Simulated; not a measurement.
# Tl4Pd2Pr2, PBE: a self-consistent calculation at fixed positions

Program: an electronic-structure code (development build), plane waves with its own PAW datasets. The cell is a known structure type with other elements put in, then strained and with its atoms displaced. It was generated, and needn't be a real material.

## Input

Lengths are in Å, energies in eV and positions fractional. Keys for the starting density, mixing and convergence are left out.

```yaml
crystal:
  lattice:
    - [4.433547, 0.032361, 0.083874]
    - [2.177157, -5.469343, 0.19718]
    - [-0.152003, 0.229818, -8.202841]
  atoms:
    - { symbol: Tl, position: [0.135302, 0.715789, 0.457299] }
    - { symbol: Tl, position: [0.871472, 0.289264, 0.949522] }
    - { symbol: Tl, position: [0.837976, 0.292063, 0.560811] }
    - { symbol: Tl, position: [0.163662, 0.69772, 0.039192] }
    - { symbol: Pd, position: [0.276312, 0.433375, 0.762546], spin: 1.0 }
    - { symbol: Pd, position: [0.707692, 0.556963, 0.253988], spin: -1.0 }
    - { symbol: Pr, position: [0.444594, 0.127722, 0.248048], spin: 2.0 }
    - { symbol: Pr, position: [0.570796, 0.872879, 0.754057], spin: -2.0 }
kpoints:
  mp_grid: { grid: [4, 4, 3], shift: [0.0, 0.5, 0.0] }
magnetization:
  spin_polarized: true
scf:
  occupations: { method: methfessel_paxton, width: 0.2056 }
hamiltonian:
  pseudopotentials: { kind: paw }
  xc: pbe
basis:
  ecutwfc: 420
```

## Result

- Free energy: -73594.2387 eV per cell, -9199.2798 eV per atom (its zero depends on the PAW datasets)
- Energy extrapolated to zero smearing: -73594.2276 eV per cell
- Valence electrons: 114
- k-points at the start of the run: 24
- Spin: collinear
- Total spin moment of the cell: about 0.0 μB

Electrons near each atom are the smooth valence density's integral over a sphere (radii in Å: Tl 1.40, Pd 1.40, Pr 1.40). The spheres may overlap, only waves up to 11 Å⁻¹ are summed, and the values aren't ionic charges. The spin moments are the program's own, from other spheres that don't overlap.

| Atom | Electrons | Spin moment, μB |
|---|---|---|
| Tl 1 | 11.36 | 0.00 |
| Tl 2 | 11.41 | 0.00 |
| Tl 3 | 11.38 | 0.00 |
| Tl 4 | 11.42 | 0.00 |
| Pd 5 | 17.37 | 0.01 |
| Pd 6 | 17.27 | -0.01 |
| Pr 7 | 10.39 | 2.30 |
| Pr 8 | 10.41 | -2.28 |

Long-wave Fourier components of the smooth valence density, as its integral over the cell times exp(-iG·r), in electrons:

| h k l | d, Å | Re | Im |
|---|---|---|---|
| 0 0 1 | 8.189 | 1.66 | 2.03 |
| 0 1 0 | 5.479 | -26.5 | -1.03 |
| 0 1 -1 | 4.678 | -11.4 | -1.07 |
| 0 1 1 | 4.439 | 8.44 | -0.95 |
| 1 0 0 | 4.131 | 1.03 | 0.10 |
| 0 0 2 | 4.094 | -14.4 | 2.59 |
| 1 1 0 | 4.085 | 2.85 | 0.30 |
| 1 1 -1 | 3.740 | 11.8 | 1.49 |
| 1 0 -1 | 3.709 | -12.7 | -5.63 |
| 1 0 1 | 3.667 | 12.6 | -0.56 |
| 1 1 1 | 3.576 | -13.9 | -1.52 |
| 0 1 -2 | 3.373 | 8.57 | 3.85 |
| 0 1 2 | 3.194 | 6.93 | 0.44 |
| 1 1 -2 | 2.977 | 29.3 | 2.76 |

This state isn't known to be the ground state. An open f shell has many self-consistent states, and a run often ends in a higher one.
